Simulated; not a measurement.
# Sn2LaNi2, PBE: a self-consistent calculation at fixed positions

Program: an electronic-structure code (development build), plane waves with its own PAW datasets. The cell is strained, with displaced atoms. It was generated, and needn't be a real material.

## Input

Lengths are in Å, energies in eV and positions fractional. Keys for the starting density, mixing and convergence are left out.

```yaml
crystal:
  lattice:
    - [0.044958, 4.488472, 0.02843]
    - [4.526446, 0.044958, -0.014302]
    - [2.302037, 2.234244, -5.072705]
  atoms:
    - { symbol: Sn, position: [0.394267, 0.399966, 0.254836] }
    - { symbol: Sn, position: [0.620727, 0.625105, 0.756012] }
    - { symbol: La, position: [0.028898, 0.912618, 0.05837] }
    - { symbol: Ni, position: [0.716492, 0.253891, 0.523754] }
    - { symbol: Ni, position: [0.263472, 0.718428, 0.519883] }
kpoints:
  mp_grid: { grid: [5, 5, 4], shift: [0.5, 0.0, 0.0] }
magnetization:
  spin_polarized: false
scf:
  occupations: { method: fermi_dirac, width: 0.0689 }
  lower_state_search: "off"
hamiltonian:
  pseudopotentials: { kind: paw }
  xc: pbe
basis:
  ecutwfc: 420
```

## Result

- Free energy: -29979.1989 eV per cell, -5995.8398 eV per atom (its zero depends on the PAW datasets)
- Energy extrapolated to zero smearing: -29979.1677 eV per cell
- Valence electrons: 75
- k-points at the start of the run: 51
- Spin: not polarised

Electrons near each atom are the smooth valence density's integral over a sphere (radii in Å: Sn 1.40, La 1.40, Ni 1.38). The spheres may overlap, only waves up to 11 Å⁻¹ are summed, and the values aren't ionic charges.

| Atom | Electrons |
|---|---|
| Sn 1 | 12.62 |
| Sn 2 | 12.60 |
| La 3 | 8.24 |
| Ni 4 | 17.64 |
| Ni 5 | 17.65 |

Long-wave Fourier components of the smooth valence density, as its integral over the cell times exp(-iG·r), in electrons:

| h k l | d, Å | Re | Im |
|---|---|---|---|
| 0 0 1 | 5.079 | -25.1 | 1.75 |
| 0 1 1 | 4.144 | -3.41 | 2.47 |
| 1 0 0 | 4.125 | -14.0 | -0.69 |
| 0 1 0 | 4.124 | -13.7 | 4.17 |
| 1 0 1 | 4.085 | -3.97 | -2.43 |
| 1 1 1 | 3.219 | -6.84 | -3.10 |
| 1 -1 0 | 3.155 | -6.84 | -1.68 |
| 1 1 0 | 2.724 | 31.0 | 4.77 |
| 0 1 2 | 2.720 | 10.9 | -1.60 |
| 1 0 -1 | 2.720 | 17.0 | 1.29 |
| 1 1 2 | 2.713 | 26.6 | -3.95 |
| 0 1 -1 | 2.703 | 14.0 | 2.72 |
| 1 -1 -1 | 2.697 | 27.7 | 1.66 |
| 1 0 2 | 2.687 | 9.82 | -3.16 |

This state isn't known to be the ground state.
